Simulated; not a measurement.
# Eu2Ge2Se8Cd2, PBE: a self-consistent calculation at fixed positions

Program: an electronic-structure code (development build), plane waves with its own PAW datasets. The cell is a slab in vacuum. It was generated, and needn't be a real material.

## Input

Lengths are in Å, energies in eV and positions fractional. Keys for the starting density, mixing and convergence are left out.

```yaml
crystal:
  lattice:
    - [6.392254, 0.0, 0.0]
    - [-0.227095, 11.180421, 0.0]
    - [0.0, 0.0, 13.106684]
  atoms:
    - { symbol: Eu, position: [0.49354, 0.497252, 0.168463] }
    - { symbol: Eu, position: [0.496935, 0.000651, 0.170963] }
    - { symbol: Ge, position: [0.114705, 0.242297, 0.296732] }
    - { symbol: Ge, position: [0.890548, 0.74832, 0.047331] }
    - { symbol: Se, position: [0.432425, 0.250236, 0.039118] }
    - { symbol: Se, position: [0.254637, 0.750191, 0.092283] }
    - { symbol: Se, position: [0.995298, 0.420218, 0.198143] }
    - { symbol: Se, position: [0.355287, 0.566892, 0.398858] }
    - { symbol: Se, position: [0.993702, 0.065809, 0.197311] }
    - { symbol: Se, position: [0.360019, 0.917685, 0.399786] }
    - { symbol: Se, position: [0.730117, 0.7515, 0.2141] }
    - { symbol: Se, position: [0.496235, 0.246718, 0.292908] }
    - { symbol: Cd, position: [0.990323, 0.248899, 0.050311] }
    - { symbol: Cd, position: [0.067686, 0.746265, 0.338139] }
kpoints:
  mp_grid: { grid: [3, 2, 1], shift: [0.5, 0.0, 0.0] }
magnetization:
  spin_polarized: false
scf:
  occupations: { method: fermi_dirac }
  lower_state_search: "off"
hamiltonian:
  pseudopotentials: { kind: paw }
  xc: pbe
basis:
  ecutwfc: 420
```

## Result

- Free energy: -86376.2168 eV per cell, -6169.7298 eV per atom (its zero depends on the PAW datasets)
- Energy extrapolated to zero smearing: -86375.2050 eV per cell
- Valence electrons: 230
- k-points at the start of the run: 4
- Spin: not polarised

Electrons near each atom are the smooth valence density's integral over a sphere (radii in Å: Eu 1.40, Ge 1.40, Se 1.40, Cd 1.40). The spheres may overlap, only waves up to 11 Å⁻¹ are summed, and the values aren't ionic charges.

| Atom | Electrons |
|---|---|
| Eu 1 | 14.54 |
| Eu 2 | 14.55 |
| Ge 3 | 12.75 |
| Ge 4 | 12.69 |
| Se 5 | 14.80 |
| Se 6 | 14.95 |
| Se 7 | 14.94 |
| Se 8 | 14.68 |
| Se 9 | 14.93 |
| Se 10 | 14.70 |
| Se 11 | 14.98 |
| Se 12 | 14.85 |
| Cd 13 | 18.53 |
| Cd 14 | 18.53 |

Long-wave Fourier components of the smooth valence density, as the integral over the cell of the density times exp(-iG·r), in electrons:

| h k l | d, Å | Re | Im |
|---|---|---|---|
| 0 0 1 | 13.107 | 45.3 | -159 |
| 0 1 0 | 11.180 | 0.58 | 0.01 |
| 0 1 1 | 8.506 | 1.86 | -22.4 |
| 0 1 -1 | 8.506 | -0.82 | -20.7 |
| 0 0 2 | 6.553 | -30.4 | -28.3 |
| 1 0 0 | 6.391 | 5.31 | -36.0 |
| 1 0 1 | 5.744 | -4.88 | 14.0 |
| 1 0 -1 | 5.744 | 35.4 | 21.9 |
| 0 1 2 | 5.654 | -14.3 | 3.96 |
| 0 1 -2 | 5.654 | 11.4 | 5.58 |
| 1 -1 0 | 5.598 | 3.53 | -2.50 |
| 0 2 0 | 5.590 | -54.7 | 0.78 |
| 1 1 0 | 5.500 | -2.65 | 4.44 |
| 1 -1 1 | 5.148 | 13.1 | -2.93 |

This state isn't known to be the ground state. Spin polarisation was switched off, and a magnetic state may lie much lower.
